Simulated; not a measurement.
# Ni2As2Pr2, BLYP: a self-consistent calculation at fixed positions

Program: an electronic-structure code (development build), plane waves with its own PAW datasets. The cell is a known structure type with other elements put in, at an estimated volume. It was generated, and needn't be a real material.

## Input

Lengths are in Å, energies in eV and positions fractional. Keys for the starting density, mixing and convergence are left out.

```yaml
crystal:
  lattice:
    - [4.207059, 0.0, 0.0]
    - [0.0, 4.207059, 0.0]
    - [0.0, 0.0, 6.951939]
  atoms:
    - { symbol: Ni, position: [0.0, 0.0, 0.0] }
    - { symbol: Ni, position: [0.5, 0.5, 0.0] }
    - { symbol: As, position: [0.0, 0.5, 0.83] }
    - { symbol: As, position: [0.5, 0.0, 0.17] }
    - { symbol: Pr, position: [0.0, 0.5, 0.33] }
    - { symbol: Pr, position: [0.5, 0.0, 0.67] }
kpoints:
  mp_grid: { grid: [4, 4, 3], shift: [0.0, 0.0, 0.0] }
magnetization:
  spin_polarized: false
scf:
  occupations: { method: fermi_dirac }
  lower_state_search: "off"
hamiltonian:
  pseudopotentials: { kind: paw }
  xc: blyp
basis:
  ecutwfc: 420
```

## Result

- Free energy: -35341.7392 eV per cell, -5890.2899 eV per atom (its zero depends on the PAW datasets)
- Energy extrapolated to zero smearing: -35341.3311 eV per cell
- Valence electrons: 92
- k-points at the start of the run: 12
- Spin: not polarised

Electrons near each atom are the smooth valence density's integral over a sphere (radii in Å: Ni 1.38, As 1.40, Pr 1.40). The spheres may overlap, only waves up to 11 Å⁻¹ are summed, and the values aren't ionic charges.

| Atom | Electrons |
|---|---|
| Ni 1 | 17.87 |
| Ni 2 | 17.87 |
| As 3 | 14.37 |
| As 4 | 14.37 |
| Pr 5 | 10.44 |
| Pr 6 | 10.44 |

Long-wave Fourier components of the smooth valence density, as its integral over the cell times exp(-iG·r), in electrons:

| h k l | d, Å | Re | Im |
|---|---|---|---|
| 0 0 1 | 6.952 | 36.9 | 0.00 |
| 0 1 1 | 3.599 | 0.00 | -7.40 |
| 0 1 -1 | 3.599 | 0.00 | 7.40 |
| 1 0 1 | 3.599 | 0.00 | 7.40 |
| 1 0 -1 | 3.599 | 0.00 | -7.40 |
| 0 0 2 | 3.476 | 9.81 | 0.00 |
| 1 1 0 | 2.975 | -3.87 | 0.00 |
| 1 -1 0 | 2.975 | -3.87 | 0.00 |
| 1 1 1 | 2.735 | 21.7 | 0.00 |
| 1 1 -1 | 2.735 | 21.7 | 0.00 |
| 1 -1 1 | 2.735 | 21.7 | 0.00 |
| 1 -1 -1 | 2.735 | 21.7 | 0.00 |
| 0 1 2 | 2.680 | 0.00 | -23.6 |
| 0 1 -2 | 2.680 | 0.00 | 23.6 |

This state isn't known to be the ground state.
